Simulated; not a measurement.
# O4YbClCu2, r2SCAN +U: a self-consistent calculation at fixed positions

Program: an electronic-structure code (development build), plane waves with its own PAW datasets. The cell is a known structure type with other elements put in, at an estimated volume. It was generated, and needn't be a real material.

## Input

Lengths are in Å, energies in eV and positions fractional. Keys for the starting density, mixing and convergence are left out.

```yaml
crystal:
  lattice:
    - [3.486232, 0.0, 0.0]
    - [0.0, 3.486232, 0.0]
    - [0.0, 0.0, 8.0268]
  atoms:
    - { symbol: O, position: [0.5, 0.0, 0.839] }
    - { symbol: O, position: [0.0, 0.5, 0.839] }
    - { symbol: O, position: [0.5, 0.0, 0.161] }
    - { symbol: O, position: [0.0, 0.5, 0.161] }
    - { symbol: Yb, position: [0.0, 0.0, 0.0], spin: 1.0 }
    - { symbol: Cl, position: [0.0, 0.0, 0.5] }
    - { symbol: Cu, position: [0.5, 0.5, 0.7166], spin: 1.0 }
    - { symbol: Cu, position: [0.5, 0.5, 0.2834], spin: 1.0 }
kpoints:
  mp_grid: { grid: [5, 5, 3], shift: [0.5, 0.5, 0.0] }
magnetization:
  spin_polarized: true
scf:
  occupations: { method: methfessel_paxton, width: 0.2726 }
hamiltonian:
  pseudopotentials: { kind: paw }
  xc: r2scan
  hubbard:
    projectors: all-electron-ortho-atomic
    sites:
      - { species: Cu, l: d, u: 6.61, j: 0.7 }
      - { species: Yb, l: f, u: 7.55, j: 0.92 }
    double_counting: amf
basis:
  ecutwfc: 500
```

## Result

- Free energy: -30428.9354 eV per cell, -3803.6169 eV per atom (its zero depends on the PAW datasets)
- Energy extrapolated to zero smearing: -30428.9359 eV per cell
- Valence electrons: 93
- k-points at the start of the run: 38 (the crystal's symmetry wasn't imposed)
- Spin: collinear
- Total spin moment of the cell: about 1.0 μB

Electrons near each atom are the smooth valence density's integral over a sphere (radii in Å: O 0.95, Yb 1.40, Cl 1.28, Cu 1.40). The spheres may overlap, only waves up to 11 Å⁻¹ are summed, and the values aren't ionic charges. The spin moments are the program's own, from other spheres that don't overlap.

| Atom | Electrons | Spin moment, μB |
|---|---|---|
| O 1 | 5.76 | -0.28 |
| O 2 | 5.76 | -0.26 |
| O 3 | 5.76 | -0.28 |
| O 4 | 5.76 | -0.26 |
| Yb 5 | 22.35 | 0.47 |
| Cl 6 | 6.22 | -0.03 |
| Cu 7 | 18.51 | 0.79 |
| Cu 8 | 18.51 | 0.79 |

Long-wave Fourier components of the smooth valence density, as its integral over the cell times exp(-iG·r), in electrons:

| h k l | d, Å | Re | Im |
|---|---|---|---|
| 0 0 1 | 8.027 | 20.7 | 0.00 |
| 0 0 2 | 4.013 | -14.7 | 0.00 |
| 0 1 0 | 3.486 | -8.51 | 0.00 |
| 1 0 0 | 3.486 | -8.51 | 0.00 |
| 0 1 1 | 3.198 | 19.0 | 0.00 |
| 0 1 -1 | 3.198 | 19.0 | 0.00 |
| 1 0 1 | 3.198 | 19.0 | 0.00 |
| 1 0 -1 | 3.198 | 19.0 | 0.00 |
| 0 0 3 | 2.676 | 11.3 | 0.00 |
| 0 1 2 | 2.632 | 42.3 | 0.00 |
| 0 1 -2 | 2.632 | 42.2 | 0.00 |
| 1 0 2 | 2.632 | 42.2 | 0.00 |
| 1 0 -2 | 2.632 | 42.2 | 0.00 |
| 1 1 0 | 2.465 | 27.0 | 0.00 |

This state isn't known to be the ground state.
